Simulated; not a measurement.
# KNdS2, LDA +U: a self-consistent calculation at fixed positions

Program: an electronic-structure code (development build), plane waves with its own PAW datasets. The cell is strained, with displaced atoms. It was generated, and needn't be a real material.

## Input

Lengths are in Å, energies in eV and positions fractional. Keys for the starting density, mixing and convergence are left out.

```yaml
crystal:
  lattice:
    - [4.042106, 0.08792, 0.029945]
    - [-1.944912, 3.632897, -0.032807]
    - [-1.943159, 1.145544, 7.16479]
  atoms:
    - { symbol: K, position: [0.970794, 0.957925, 0.02554] }
    - { symbol: Nd, position: [0.454085, 0.472387, 0.483694], spin: 3.0 }
    - { symbol: S, position: [0.187622, 0.701051, 0.686585] }
    - { symbol: S, position: [0.71718, 0.178019, 0.305864] }
kpoints:
  mp_grid: { grid: [5, 5, 3], shift: [0.5, 0.0, 0.0] }
magnetization:
  spin_polarized: true
scf:
  occupations: { method: fermi_dirac, width: 0.0454 }
hamiltonian:
  pseudopotentials: { kind: paw }
  xc: lda
  hubbard:
    projectors: all-electron-ortho-atomic
    sites: [{ species: Nd, l: f, u_eff: 7.31 }]
    double_counting: amf
basis:
  ecutwfc: 420
```

## Result

- Free energy: -10392.9649 eV per cell, -2598.2412 eV per atom (its zero depends on the PAW datasets)
- Energy extrapolated to zero smearing: -10392.9649 eV per cell
- Valence electrons: 35
- k-points at the start of the run: 38
- Spin: collinear
- Total spin moment of the cell: about 1.0 μB

Electrons near each atom are the smooth valence density's integral over a sphere (radii in Å: K 1.40, Nd 1.40, S 1.32). The spheres may overlap, only waves up to 11 Å⁻¹ are summed, and the values aren't ionic charges. The spin moments are the program's own, from other spheres that don't overlap.

| Atom | Electrons | Spin moment, μB |
|---|---|---|
| K 1 | 7.85 | 0.00 |
| Nd 2 | 11.58 | 0.94 |
| S 3 | 5.35 | 0.01 |
| S 4 | 5.44 | 0.01 |

Eigenvalues of the Hubbard occupation matrices (spin up; spin down):

- Nd 2 4f: 0.00 0.01 0.02 0.02 0.04 1.00 1.00; 0.00 0.01 0.01 0.03 0.03 0.06 1.00

Long-wave Fourier components of the smooth valence density, as its integral over the cell times exp(-iG·r), in electrons:

| h k l | d, Å | Re | Im |
|---|---|---|---|
| 0 0 1 | 7.185 | -7.99 | -2.52 |
| 0 1 0 | 3.628 | -1.75 | 0.33 |
| 0 0 2 | 3.592 | 8.18 | -0.45 |
| 1 0 0 | 3.560 | -1.23 | -0.97 |
| 0 1 1 | 3.467 | 7.15 | 0.14 |
| 1 -1 -1 | 3.424 | -0.54 | 0.17 |
| 1 0 -1 | 3.410 | 6.64 | 1.58 |
| 1 -1 0 | 3.327 | 6.59 | 0.91 |
| 0 1 -1 | 3.050 | 16.1 | 4.34 |
| 1 0 1 | 3.008 | 15.7 | 4.18 |
| 1 -1 -2 | 2.899 | 15.1 | 0.05 |
| 0 1 2 | 2.782 | 1.80 | -1.22 |
| 1 0 -2 | 2.754 | 0.93 | 2.43 |
| 1 -1 1 | 2.731 | 1.10 | -2.49 |

This state isn't known to be the ground state. An open f shell has many self-consistent states, and a run often ends in a higher one.
